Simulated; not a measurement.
# Ni2Ti2O6, LDA +U: a self-consistent calculation at fixed positions

Program: an electronic-structure code (development build), plane waves with its own PAW datasets. The cell is a known structure type with other elements put in, at an estimated volume. It was generated, and needn't be a real material.

## Input

Lengths are in Å, energies in eV and positions fractional. Keys for the starting density, mixing and convergence are left out.

```yaml
crystal:
  lattice:
    - [2.18149554, -1.60834014, -4.007967]
    - [0.0, 2.71028946, -4.007967]
    - [3.18397109, 1.60834014, 4.007967]
  atoms:
    - { symbol: Ni, position: [0.342, 0.342, 0.026], spin: 2.0 }
    - { symbol: Ni, position: [0.658, 0.658, 0.974], spin: 2.0 }
    - { symbol: Ti, position: [0.156, 0.156, 0.468], spin: 1.0 }
    - { symbol: Ti, position: [0.844, 0.844, 0.532], spin: 1.0 }
    - { symbol: O, position: [0.54, 0.97, 0.77] }
    - { symbol: O, position: [0.26, 0.54, 0.77] }
    - { symbol: O, position: [0.97, 0.26, 0.77] }
    - { symbol: O, position: [0.46, 0.03, 0.23] }
    - { symbol: O, position: [0.74, 0.46, 0.23] }
    - { symbol: O, position: [0.03, 0.74, 0.23] }
kpoints:
  mp_grid: { grid: [5, 5, 4], shift: [0.0, 0.0, 0.0] }
magnetization:
  spin_polarized: true
scf:
  occupations: { method: cold, width: 0.0636 }
hamiltonian:
  pseudopotentials: { kind: paw }
  xc: lda
  hubbard:
    projectors: all-electron-ortho-atomic
    sites:
      - { species: Ni, l: d, u_eff: 5.52 }
      - { species: Ti, l: d, u_eff: 6.45 }
      - { species: O, l: p, u_eff: 0.0 }
    v: [{ species: [Ni, O], l: [d, p], v: 0.24, r_cut: 2.172 }]
basis:
  ecutwfc: 420
```

## Result

- Free energy: -19767.9534 eV per cell, -1976.7953 eV per atom (its zero depends on the PAW datasets)
- Energy extrapolated to zero smearing: -19767.9534 eV per cell
- Valence electrons: 96
- k-points at the start of the run: 51
- Spin: collinear
- Total spin moment of the cell: about 4.0 μB

Electrons near each atom are the smooth valence density's integral over a sphere (radii in Å: Ni 1.38, Ti 1.40, O 0.95). The spheres may overlap, only waves up to 11 Å⁻¹ are summed, and the values aren't ionic charges. The spin moments are the program's own, from other spheres that don't overlap.

| Atom | Electrons | Spin moment, μB |
|---|---|---|
| Ni 1 | 19.26 | 1.46 |
| Ni 2 | 19.26 | 1.46 |
| Ti 3 | 11.74 | 0.18 |
| Ti 4 | 11.74 | 0.18 |
| O 5 | 5.83 | 0.05 |
| O 6 | 5.83 | 0.05 |
| O 7 | 5.83 | 0.05 |
| O 8 | 5.83 | 0.05 |
| O 9 | 5.83 | 0.05 |
| O 10 | 5.83 | 0.05 |

Long-wave Fourier components of the smooth valence density, as its integral over the cell times exp(-iG·r), in electrons:

| h k l | d, Å | Re | Im |
|---|---|---|---|
| 0 0 1 | 4.581 | 16.9 | 0.00 |
| 1 0 0 | 4.008 | -7.44 | 0.00 |
| 1 1 -1 | 4.008 | -7.44 | 0.00 |
| 0 1 0 | 4.008 | -7.44 | 0.00 |
| 1 0 -1 | 3.578 | -23.3 | 0.00 |
| 1 1 0 | 3.578 | -23.3 | 0.00 |
| 0 1 -1 | 3.578 | -23.3 | 0.00 |
| 1 0 1 | 2.657 | -21.6 | 0.00 |
| 0 1 1 | 2.657 | -21.6 | 0.00 |
| 1 1 -2 | 2.657 | -21.6 | 0.00 |
| 2 1 -1 | 2.419 | 25.6 | 0.00 |
| 1 2 -1 | 2.419 | 25.6 | 0.00 |
| 1 -1 0 | 2.419 | 25.6 | 0.00 |
| 1 1 1 | 2.298 | -4.29 | 0.00 |

This state isn't known to be the ground state.
